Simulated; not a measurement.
# Re2O6Rb2, r2SCAN: a self-consistent calculation at fixed positions

Program: an electronic-structure code (development build), plane waves with its own PAW datasets. The cell is a known structure type with other elements put in, at an estimated volume. It was generated, and needn't be a real material.

## Input

Lengths are in Å, energies in eV and positions fractional. Keys for the starting density, mixing and convergence are left out.

```yaml
crystal:
  lattice:
    - [3.93987656, 0.0, 0.0]
    - [0.0, 3.93987656, 0.0]
    - [0.0, 0.0, 7.87975313]
  atoms:
    - { symbol: Re, position: [0.0, 0.0, 0.0], spin: 2.0 }
    - { symbol: Re, position: [0.0, 0.0, 0.5], spin: 2.0 }
    - { symbol: O, position: [0.5, 0.0, 0.0] }
    - { symbol: O, position: [0.5, 0.0, 0.5] }
    - { symbol: O, position: [0.0, 0.5, 0.0] }
    - { symbol: O, position: [0.0, 0.5, 0.5] }
    - { symbol: O, position: [0.0, 0.0, 0.25] }
    - { symbol: O, position: [0.0, 0.0, 0.75] }
    - { symbol: Rb, position: [0.5, 0.5, 0.25] }
    - { symbol: Rb, position: [0.5, 0.5, 0.75] }
kpoints:
  mp_grid: { grid: [5, 5, 3], shift: [0.0, 0.0, 0.0] }
magnetization:
  spin_polarized: true
scf:
  occupations: { method: fermi_dirac }
hamiltonian:
  pseudopotentials: { kind: paw }
  xc: r2scan
basis:
  ecutwfc: 500
```

## Result

- Free energy: -31731.4052 eV per cell, -3173.1405 eV per atom (its zero depends on the PAW datasets)
- Energy extrapolated to zero smearing: -31731.3753 eV per cell
- Valence electrons: 84
- k-points at the start of the run: 12
- Spin: collinear, with every site's spin moment under 0.01 μB

Electrons near each atom are the smooth valence density's integral over a sphere (radii in Å: Re 1.40, O 0.95, Rb 1.40). The spheres may overlap, only waves up to 11 Å⁻¹ are summed, and the values aren't ionic charges.

| Atom | Electrons |
|---|---|
| Re 1 | 14.24 |
| Re 2 | 14.24 |
| O 3 | 5.79 |
| O 4 | 5.79 |
| O 5 | 5.79 |
| O 6 | 5.79 |
| O 7 | 5.78 |
| O 8 | 5.78 |
| Rb 9 | 7.63 |
| Rb 10 | 7.63 |

Long-wave Fourier components of the smooth valence density, as its integral over the cell times exp(-iG·r), in electrons:

| h k l | d, Å | Re | Im |
|---|---|---|---|
| 0 0 2 | 3.940 | 19.2 | 0.00 |
| 0 1 0 | 3.940 | 19.1 | 0.00 |
| 1 0 0 | 3.940 | 19.1 | 0.00 |
| 0 1 2 | 2.786 | 13.8 | 0.00 |
| 0 1 -2 | 2.786 | 13.8 | 0.00 |
| 1 0 2 | 2.786 | 13.8 | 0.00 |
| 1 0 -2 | 2.786 | 13.8 | 0.00 |
| 1 1 0 | 2.786 | 13.8 | 0.00 |
| 1 -1 0 | 2.786 | 13.8 | 0.00 |
| 1 1 2 | 2.275 | -15.1 | 0.00 |
| 1 1 -2 | 2.275 | -15.1 | 0.00 |
| 1 -1 2 | 2.275 | -15.1 | 0.00 |
| 1 -1 -2 | 2.275 | -15.1 | 0.00 |
| 0 0 4 | 1.970 | 30.2 | 0.00 |

This state isn't known to be the ground state.
